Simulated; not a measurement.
# H2K2F8, a composed functional: a self-consistent calculation at fixed positions

Program: an electronic-structure code (development build), plane waves with its own PAW datasets. The cell is a known structure type with other elements put in, at an estimated volume, with no exact symmetry. It was generated, and needn't be a real material.

## Input

Lengths are in Å, energies in eV and positions fractional. Keys for the starting density, mixing and convergence are left out.

```yaml
crystal:
  lattice:
    - [-0.14575706, 5.60790928, -0.07175829]
    - [5.69019128, -0.14575706, 0.02180226]
    - [2.75246686, 2.7960774, -5.17372563]
  atoms:
    - { symbol: H, position: [0.51547, 0.045998, 0.952443] }
    - { symbol: H, position: [0.993505, 0.546385, 0.004897] }
    - { symbol: K, position: [0.694079, 0.707245, 0.516196] }
    - { symbol: K, position: [0.244747, 0.249653, 0.491104] }
    - { symbol: F, position: [0.51319, 0.015565, 0.251021] }
    - { symbol: F, position: [0.052309, 0.209919, 0.242115] }
    - { symbol: F, position: [0.218232, 0.731257, 0.252979] }
    - { symbol: F, position: [0.705353, 0.539276, 0.291229] }
    - { symbol: F, position: [0.965106, 0.746559, 0.753854] }
    - { symbol: F, position: [0.447904, 0.95063, 0.799491] }
    - { symbol: F, position: [0.233108, 0.405293, 0.823507] }
    - { symbol: F, position: [0.805659, 0.269597, 0.771146] }
kpoints:
  mp_grid: { grid: [4, 4, 4], shift: [0.0, 0.5, 0.5] }
magnetization:
  spin_polarized: false
scf:
  occupations: { method: fermi_dirac }
  lower_state_search: "off"
hamiltonian:
  pseudopotentials: { kind: paw }
  xc:
    exchange: { pbe: { weight: 1.0, kappa: 1.07, mu: 0.1405 } }
    correlation: { pbe: { weight: 1.0, beta: 0.0646 } }
basis:
  ecutwfc: 420
```

## Result

- Free energy: -9466.2346 eV per cell, -788.8529 eV per atom (its zero depends on the PAW datasets)
- Energy extrapolated to zero smearing: -9465.8888 eV per cell
- Valence electrons: 76
- k-points at the start of the run: 32
- Spin: not polarised

Electrons near each atom are the smooth valence density's integral over a sphere (radii in Å: H 0.66, K 1.40, F 0.96). The spheres may overlap, only waves up to 11 Å⁻¹ are summed, and the values aren't ionic charges.

| Atom | Electrons |
|---|---|
| H 1 | 0.35 |
| H 2 | 0.28 |
| K 3 | 8.08 |
| K 4 | 7.95 |
| F 5 | 6.44 |
| F 6 | 6.43 |
| F 7 | 6.41 |
| F 8 | 6.56 |
| F 9 | 6.47 |
| F 10 | 6.50 |
| F 11 | 6.44 |
| F 12 | 6.49 |

Long-wave Fourier components of the smooth valence density, as its integral over the cell times exp(-iG·r), in electrons:

| h k l | d, Å | Re | Im |
|---|---|---|---|
| 0 0 1 | 5.147 | -8.48 | -0.28 |
| 0 1 0 | 4.990 | -0.96 | -0.73 |
| 1 0 1 | 4.973 | -0.77 | -0.06 |
| 0 1 1 | 4.962 | 4.16 | -3.23 |
| 1 0 0 | 4.869 | 0.06 | -2.87 |
| 1 -1 0 | 4.096 | -2.06 | 0.27 |
| 1 1 1 | 3.891 | -4.84 | 2.01 |
| 1 -1 1 | 3.242 | -13.9 | 1.02 |
| 1 -1 -1 | 3.170 | -12.4 | 4.72 |
| 1 1 2 | 3.123 | -6.96 | -2.02 |
| 1 1 0 | 3.085 | -15.0 | -7.50 |
| 1 0 2 | 2.959 | -1.36 | -2.62 |
| 0 1 -1 | 2.946 | 1.05 | -1.01 |
| 0 1 2 | 2.929 | -0.67 | -3.60 |

This state isn't known to be the ground state.
